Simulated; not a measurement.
# H4Mo2Fe2, r2SCAN with spin-orbit coupling: a self-consistent calculation at fixed positions

Program: an electronic-structure code (development build), plane waves with its own PAW datasets. The cell is a known structure type with other elements put in, at an estimated volume. It was generated, and needn't be a real material.

## Input

Lengths are in Å, energies in eV and positions fractional. Keys for the starting density, mixing and convergence are left out.

```yaml
crystal:
  lattice:
    - [4.797517, 0.0, 0.0]
    - [-0.587451, 4.750122, 0.0]
    - [0.0, 0.0, 2.888904]
  atoms:
    - { symbol: H, position: [0.0, 0.0, 0.0] }
    - { symbol: Mo, position: [0.274, 0.231, 0.5] }
    - { symbol: Mo, position: [0.726, 0.769, 0.5] }
    - { symbol: H, position: [0.5, 0.0, 0.0] }
    - { symbol: H, position: [0.0, 0.5, 0.5] }
    - { symbol: H, position: [0.5, 0.5, 0.0] }
    - { symbol: Fe, position: [0.2, 0.736, 0.0] }
    - { symbol: Fe, position: [0.8, 0.264, 0.0] }
kpoints:
  mp_grid: { grid: [4, 4, 6], shift: [0.0, 0.0, 0.5] }
magnetization:
  noncollinear: true
  spin_orbit: true
scf:
  occupations: { method: fermi_dirac }
hamiltonian:
  pseudopotentials: { kind: paw_fr }
  xc: r2scan
basis:
  ecutwfc: 500
```

## Result

- Free energy: -18954.4561 eV per cell, -2369.3070 eV per atom (its zero depends on the PAW datasets)
- Energy extrapolated to zero smearing: -18954.3825 eV per cell
- Valence electrons: 64
- k-points at the start of the run: 30
- Spin: spinor wavefunctions, with every site's spin moment under 0.01 μB

Electrons near each atom are the smooth valence density's integral over a sphere (radii in Å: H 0.66, Mo 1.40, Fe 1.40). The spheres may overlap, only waves up to 11 Å⁻¹ are summed, and the values aren't ionic charges.

| Atom | Electrons |
|---|---|
| H 1 | 0.74 |
| Mo 2 | 12.62 |
| Mo 3 | 12.62 |
| H 4 | 0.69 |
| H 5 | 0.69 |
| H 6 | 0.67 |
| Fe 7 | 16.05 |
| Fe 8 | 16.05 |

Long-wave Fourier components of the smooth valence density, as its integral over the cell times exp(-iG·r), in electrons:

| h k l | d, Å | Re | Im |
|---|---|---|---|
| 1 0 0 | 4.761 | 5.34 | 0.00 |
| 0 1 0 | 4.750 | 0.15 | 0.00 |
| 1 -1 0 | 3.590 | -7.04 | 0.00 |
| 1 1 0 | 3.174 | 5.57 | 0.00 |
| 0 0 1 | 2.889 | 8.96 | 0.00 |
| 1 0 1 | 2.470 | 7.01 | 0.00 |
| 1 0 -1 | 2.470 | 7.01 | 0.00 |
| 0 1 1 | 2.468 | -2.12 | 0.00 |
| 0 1 -1 | 2.468 | -2.12 | 0.00 |
| 2 0 0 | 2.381 | -24.8 | 0.00 |
| 0 2 0 | 2.375 | -28.4 | 0.00 |
| 1 -1 1 | 2.251 | -27.4 | 0.00 |
| 1 -1 -1 | 2.251 | -27.4 | 0.00 |
| 2 -1 0 | 2.241 | -13.8 | 0.00 |

A later search on this cell and these settings reached a state 127 meV per atom lower, so the state above isn't the ground state.
